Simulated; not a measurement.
# TlH, a composed functional: a self-consistent calculation at fixed positions

Program: an electronic-structure code (development build), plane waves with its own PAW datasets. The cell is a known structure type with other elements put in, at an estimated volume. It was generated, and needn't be a real material.

## Input

Lengths are in Å, energies in eV and positions fractional. Keys for the starting density, mixing and convergence are left out.

```yaml
crystal:
  lattice:
    - [4.01672, 0.0, 0.0]
    - [0.0, 4.01672, 0.0]
    - [0.0, 0.0, 4.01672]
  atoms:
    - { symbol: Tl, position: [0.0, 0.0, 0.0] }
    - { symbol: H, position: [0.5, 0.5, 0.5] }
kpoints:
  mp_grid: { grid: [3, 3, 3], shift: [0, 0, 0] }
magnetization:
  spin_polarized: false
scf:
  occupations: { method: fermi_dirac, width: 0.0534 }
hamiltonian:
  pseudopotentials: { kind: paw }
  xc:
    exchange: hjs_pbesol
    correlation: pbesol
    exx: { coeff: 0.303, omega: 0.212 }
basis:
  ecutwfc: 420
```

## Result

The hybrid ran on the mesh above. Its free energy and density were then corrected to a 5×5×5 mesh, by adding the change that a PBEsol run showed between the two meshes.

- Free energy: -11359.9561 eV per cell, -5679.9781 eV per atom (its zero depends on the PAW datasets)
- Valence electrons: 14
- k-points at the start of the run: 4
- Spin: not polarised

Electrons near each atom are the smooth valence density's integral over a sphere (radii in Å: Tl 1.40, H 0.66). The spheres may overlap, only waves up to 11 Å⁻¹ are summed, and the values aren't ionic charges.

| Atom | Electrons |
|---|---|
| Tl 1 | 11.06 |
| H 2 | 0.50 |

Long-wave Fourier components of the smooth valence density, as its integral over the cell times exp(-iG·r), in electrons:

| h k l | d, Å | Re | Im |
|---|---|---|---|
| 0 0 1 | 4.017 | 7.84 | 0.00 |
| 0 1 0 | 4.017 | 7.84 | 0.00 |
| 1 0 0 | 4.017 | 7.84 | 0.00 |
| 0 1 1 | 2.840 | 7.21 | 0.00 |
| 0 1 -1 | 2.840 | 7.21 | 0.00 |
| 1 0 1 | 2.840 | 7.21 | 0.00 |
| 1 0 -1 | 2.840 | 7.21 | 0.00 |
| 1 1 0 | 2.840 | 7.21 | 0.00 |
| 1 -1 0 | 2.840 | 7.21 | 0.00 |
| 1 1 1 | 2.319 | 4.58 | 0.00 |
| 1 1 -1 | 2.319 | 4.58 | 0.00 |
| 1 -1 1 | 2.319 | 4.58 | 0.00 |
| 1 -1 -1 | 2.319 | 4.58 | 0.00 |
| 0 0 2 | 2.008 | 4.28 | 0.00 |

This state isn't known to be the ground state.
